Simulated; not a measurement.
# Au3In2Lu2, PBE: a self-consistent calculation at fixed positions

Program: an electronic-structure code (development build), plane waves with its own PAW datasets. The cell is a crystal's, with a point defect. It was generated, and needn't be a real material.

## Input

Lengths are in Å, energies in eV and positions fractional. Keys for the starting density, mixing and convergence are left out.

```yaml
crystal:
  lattice:
    - [-3.559215, -0.029361, 3.444891]
    - [3.508667, -0.133854, 3.394343]
    - [-0.104494, 6.864329, -0.163215]
  atoms:
    - { symbol: Au, position: [0.418615, 0.086323, 0.767552] }
    - { symbol: Au, position: [0.019394, 0.584893, 0.76369] }
    - { symbol: Au, position: [0.449048, 0.969378, 0.25848] }
    - { symbol: In, position: [0.981211, 0.97619, 0.996259] }
    - { symbol: In, position: [0.526413, 0.526675, 0.502188] }
    - { symbol: Lu, position: [0.969272, 0.041213, 0.493462] }
    - { symbol: Lu, position: [0.45095, 0.528042, 0.008128] }
kpoints:
  mp_grid: { grid: [4, 4, 3], shift: [0.0, 0.5, 0.5] }
magnetization:
  spin_polarized: false
scf:
  occupations: { method: fermi_dirac, width: 0.0243 }
  lower_state_search: "off"
hamiltonian:
  pseudopotentials: { kind: paw }
  xc: pbe
basis:
  ecutwfc: 420
```

## Result

- Free energy: -80111.3784 eV per cell, -11444.4826 eV per atom (its zero depends on the PAW datasets)
- Energy extrapolated to zero smearing: -80111.3738 eV per cell
- Valence electrons: 133
- k-points at the start of the run: 24
- Spin: not polarised

Electrons near each atom are the smooth valence density's integral over a sphere (radii in Å: Au 1.40, In 1.40, Lu 1.40). The spheres may overlap, only waves up to 11 Å⁻¹ are summed, and the values aren't ionic charges.

| Atom | Electrons |
|---|---|
| Au 1 | 17.94 |
| Au 2 | 18.02 |
| Au 3 | 17.93 |
| In 4 | 11.62 |
| In 5 | 11.45 |
| Lu 6 | 22.78 |
| Lu 7 | 22.93 |

Long-wave Fourier components of the smooth valence density, as its integral over the cell times exp(-iG·r), in electrons:

| h k l | d, Å | Re | Im |
|---|---|---|---|
| 0 0 1 | 6.856 | 2.47 | 15.4 |
| 1 0 0 | 4.950 | -12.4 | -14.0 |
| 0 1 0 | 4.874 | 14.9 | 4.44 |
| 0 1 -1 | 4.080 | -23.3 | 22.0 |
| 1 0 -1 | 4.039 | -23.1 | -26.6 |
| 1 0 1 | 3.988 | -15.0 | 4.70 |
| 0 1 1 | 3.873 | -17.5 | -5.73 |
| 1 -1 0 | 3.532 | 18.5 | -2.02 |
| 0 0 2 | 3.428 | 14.9 | 6.30 |
| 1 1 0 | 3.416 | 17.9 | 2.66 |
| 1 -1 1 | 3.180 | 13.5 | -7.43 |
| 1 1 -1 | 3.118 | 12.1 | 21.5 |
| 1 -1 -1 | 3.102 | -15.7 | 4.87 |
| 1 1 1 | 3.001 | -14.8 | -3.16 |

This state isn't known to be the ground state.
